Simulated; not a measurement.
# Si2ScCo2, r2SCAN with spin-orbit coupling: a self-consistent calculation at fixed positions

Program: an electronic-structure code (development build), plane waves with its own PAW datasets. The cell is a known structure type with other elements put in, then strained and with its atoms displaced. It was generated, and needn't be a real material.

## Input

Lengths are in Å, energies in eV and positions fractional. Keys for the starting density, mixing and convergence are left out.

```yaml
crystal:
  lattice:
    - [0.063705, 3.760278, 0.032415]
    - [3.551737, 0.063705, 0.026665]
    - [1.774355, 1.871431, -4.608805]
  atoms:
    - { symbol: Si, position: [0.364545, 0.345124, 0.266725] }
    - { symbol: Si, position: [0.606513, 0.578218, 0.777324] }
    - { symbol: Sc, position: [0.949926, 0.048656, 0.016535] }
    - { symbol: Co, position: [0.808361, 0.183926, 0.468753], spin: 3, spin_axis: [0.33597, 0.35435, -0.87267] }
    - { symbol: Co, position: [0.241451, 0.708912, 0.474826], spin: 3, spin_axis: [0.33597, 0.35435, -0.87267] }
kpoints:
  mp_grid: { grid: [5, 5, 4], shift: [0.0, 0.0, 0.5] }
magnetization:
  noncollinear: true
  spin_orbit: true
scf:
  occupations: { method: fermi_dirac }
hamiltonian:
  pseudopotentials: { kind: paw_fr }
  xc: r2scan
basis:
  ecutwfc: 500
```

## Result

- Free energy: -13679.2109 eV per cell, -2735.8422 eV per atom (its zero depends on the PAW datasets)
- Energy extrapolated to zero smearing: -13679.1743 eV per cell
- Valence electrons: 53
- k-points at the start of the run: 100
- Spin: spinor wavefunctions, with every site's spin moment under 0.01 μB

Electrons near each atom are the smooth valence density's integral over a sphere (radii in Å: Si 1.40, Sc 1.40, Co 1.39). The spheres may overlap, only waves up to 11 Å⁻¹ are summed, and the values aren't ionic charges.

| Atom | Electrons |
|---|---|
| Si 1 | 5.28 |
| Si 2 | 4.04 |
| Sc 3 | 9.83 |
| Co 4 | 17.68 |
| Co 5 | 17.71 |

Long-wave Fourier components of the smooth valence density, as its integral over the cell times exp(-iG·r), in electrons:

| h k l | d, Å | Re | Im |
|---|---|---|---|
| 0 0 1 | 4.638 | -20.8 | -6.22 |
| 1 0 0 | 3.504 | 10.1 | 1.12 |
| 1 0 1 | 3.463 | -0.50 | 1.55 |
| 0 1 0 | 3.331 | 6.44 | -1.98 |
| 0 1 1 | 3.300 | 2.05 | -4.25 |
| 1 1 1 | 2.627 | -14.9 | -8.48 |
| 1 -1 0 | 2.537 | -13.8 | 13.4 |
| 1 0 -1 | 2.408 | 0.52 | 3.92 |
| 1 0 2 | 2.368 | 9.23 | 1.21 |
| 0 1 -1 | 2.348 | 4.05 | -1.06 |
| 0 0 2 | 2.319 | 24.1 | 6.74 |
| 0 1 2 | 2.315 | 6.67 | -0.87 |
| 1 1 0 | 2.308 | 25.9 | 3.90 |
| 1 1 2 | 2.264 | 22.8 | 9.83 |

This state isn't known to be the ground state.
